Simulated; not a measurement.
# Cu2Mn2V2F8Cl, LDA: a self-consistent calculation at fixed positions

Program: an electronic-structure code (development build), plane waves with its own PAW datasets. The cell is a crystal's, with a point defect. It was generated, and needn't be a real material.

## Input

Lengths are in Å, energies in eV and positions fractional. Keys for the starting density, mixing and convergence are left out.

```yaml
crystal:
  lattice:
    - [3.134947, 4.76704, -0.000298]
    - [3.148213, -4.775757, 0.001633]
    - [-0.001478, 0.001405, -6.948133]
  atoms:
    - { symbol: Cu, position: [0.328253, 0.68251, 0.244] }
    - { symbol: Cu, position: [0.663778, 0.319283, 0.755853] }
    - { symbol: Mn, position: [0.966525, 0.034072, 0.507681] }
    - { symbol: Mn, position: [0.992832, 0.018529, 0.972591] }
    - { symbol: V, position: [0.629408, 0.366809, 0.249659] }
    - { symbol: V, position: [0.344407, 0.674113, 0.776127] }
    - { symbol: F, position: [0.728384, 0.768539, 0.758139] }
    - { symbol: F, position: [0.275621, 0.165171, 0.25324] }
    - { symbol: F, position: [0.763337, 0.694954, 0.228098] }
    - { symbol: F, position: [0.227278, 0.287583, 0.739139] }
    - { symbol: F, position: [0.250739, 0.77668, 0.54144] }
    - { symbol: F, position: [0.759429, 0.239495, 0.020448] }
    - { symbol: F, position: [0.747544, 0.234447, 0.466461] }
    - { symbol: F, position: [0.211892, 0.72586, 0.963848] }
    - { symbol: Cl, position: [0.501307, 0.992809, 0.053595] }
kpoints:
  mp_grid: { grid: [4, 4, 3], shift: [0.0, 0.0, 0.0] }
magnetization:
  spin_polarized: false
scf:
  occupations: { method: fermi_dirac, width: 0.0107 }
  lower_state_search: "off"
hamiltonian:
  pseudopotentials: { kind: paw }
  xc: lda
basis:
  ecutwfc: 420
```

## Result

- Free energy: -33888.2846 eV per cell, -2259.2190 eV per atom (its zero depends on the PAW datasets)
- Energy extrapolated to zero smearing: -33888.2770 eV per cell
- Valence electrons: 157
- k-points at the start of the run: 26
- Spin: not polarised

Electrons near each atom are the smooth valence density's integral over a sphere (radii in Å: Cu 1.40, Mn 1.40, V 1.40, F 0.96, Cl 1.28). The spheres may overlap, only waves up to 11 Å⁻¹ are summed, and the values aren't ionic charges.

| Atom | Electrons |
|---|---|
| Cu 1 | 18.51 |
| Cu 2 | 18.26 |
| Mn 3 | 13.95 |
| Mn 4 | 13.98 |
| V 5 | 13.21 |
| V 6 | 13.63 |
| F 7 | 6.64 |
| F 8 | 6.68 |
| F 9 | 6.72 |
| F 10 | 6.63 |
| F 11 | 6.66 |
| F 12 | 6.91 |
| F 13 | 6.69 |
| F 14 | 6.96 |
| Cl 15 | 7.29 |

Long-wave Fourier components of the smooth valence density, as its integral over the cell times exp(-iG·r), in electrons:

| h k l | d, Å | Re | Im |
|---|---|---|---|
| 0 0 1 | 6.948 | 9.53 | 1.86 |
| 0 1 0 | 5.255 | 6.07 | -1.89 |
| 1 0 0 | 5.241 | -8.98 | 1.96 |
| 1 -1 0 | 4.771 | -9.11 | 2.66 |
| 0 1 -1 | 4.192 | -8.36 | 3.28 |
| 0 1 1 | 4.190 | 10.3 | 5.59 |
| 1 0 -1 | 4.184 | 4.22 | -7.21 |
| 1 0 1 | 4.184 | -12.5 | 4.32 |
| 1 -1 1 | 3.934 | -6.29 | 0.46 |
| 1 -1 -1 | 3.933 | -2.46 | -2.52 |
| 0 0 2 | 3.474 | -25.5 | 2.01 |
| 1 1 0 | 3.142 | 64.0 | -2.44 |
| 0 1 -2 | 2.899 | 41.9 | -4.36 |
| 0 1 2 | 2.897 | 44.6 | -5.59 |

This state isn't known to be the ground state.
